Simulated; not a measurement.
# DyPd, r2SCAN: a self-consistent calculation at fixed positions

Program: an electronic-structure code (development build), plane waves with its own PAW datasets. The cell is a known structure type with other elements put in, at an estimated volume. It was generated, and needn't be a real material.

## Input

Lengths are in Å, energies in eV and positions fractional. Keys for the starting density, mixing and convergence are left out.

```yaml
crystal:
  lattice:
    - [3.405644, 0.0, 0.0]
    - [0.0, 3.405644, 0.0]
    - [0.0, 0.0, 3.405644]
  atoms:
    - { symbol: Dy, position: [0.5, 0.5, 0.5] }
    - { symbol: Pd, position: [0.0, 0.0, 0.0] }
kpoints:
  mp_grid: { grid: [5, 5, 5], shift: [0.0, 0.0, 0.0] }
magnetization:
  spin_polarized: false
scf:
  occupations: { method: fermi_dirac, width: 0.0307 }
  lower_state_search: "off"
hamiltonian:
  pseudopotentials: { kind: paw }
  xc: r2scan
basis:
  ecutwfc: 500
```

## Result

- Free energy: -17600.3412 eV per cell, -8800.1706 eV per atom (its zero depends on the PAW datasets)
- Energy extrapolated to zero smearing: -17600.3103 eV per cell
- Valence electrons: 38
- k-points at the start of the run: 10
- Spin: not polarised

Electrons near each atom are the smooth valence density's integral over a sphere (radii in Å: Dy 1.40, Pd 1.40). The spheres may overlap, only waves up to 11 Å⁻¹ are summed, and the values aren't ionic charges.

| Atom | Electrons |
|---|---|
| Dy 1 | 18.01 |
| Pd 2 | 17.41 |

Long-wave Fourier components of the smooth valence density, as its integral over the cell times exp(-iG·r), in electrons:

| h k l | d, Å | Re | Im |
|---|---|---|---|
| 0 0 1 | 3.406 | -0.91 | 0.00 |
| 0 1 0 | 3.406 | -0.91 | 0.00 |
| 1 0 0 | 3.406 | -0.91 | 0.00 |
| 0 1 1 | 2.408 | 20.0 | 0.00 |
| 0 1 -1 | 2.408 | 20.0 | 0.00 |
| 1 0 1 | 2.408 | 20.0 | 0.00 |
| 1 0 -1 | 2.408 | 20.0 | 0.00 |
| 1 1 0 | 2.408 | 20.0 | 0.00 |
| 1 -1 0 | 2.408 | 20.0 | 0.00 |
| 1 1 1 | 1.966 | -1.38 | 0.00 |
| 1 1 -1 | 1.966 | -1.38 | 0.00 |
| 1 -1 1 | 1.966 | -1.38 | 0.00 |
| 1 -1 -1 | 1.966 | -1.38 | 0.00 |
| 0 0 2 | 1.703 | 12.4 | 0.00 |

A later search on this cell and these settings reached a state 132 meV per atom lower, so the state above isn't the ground state.
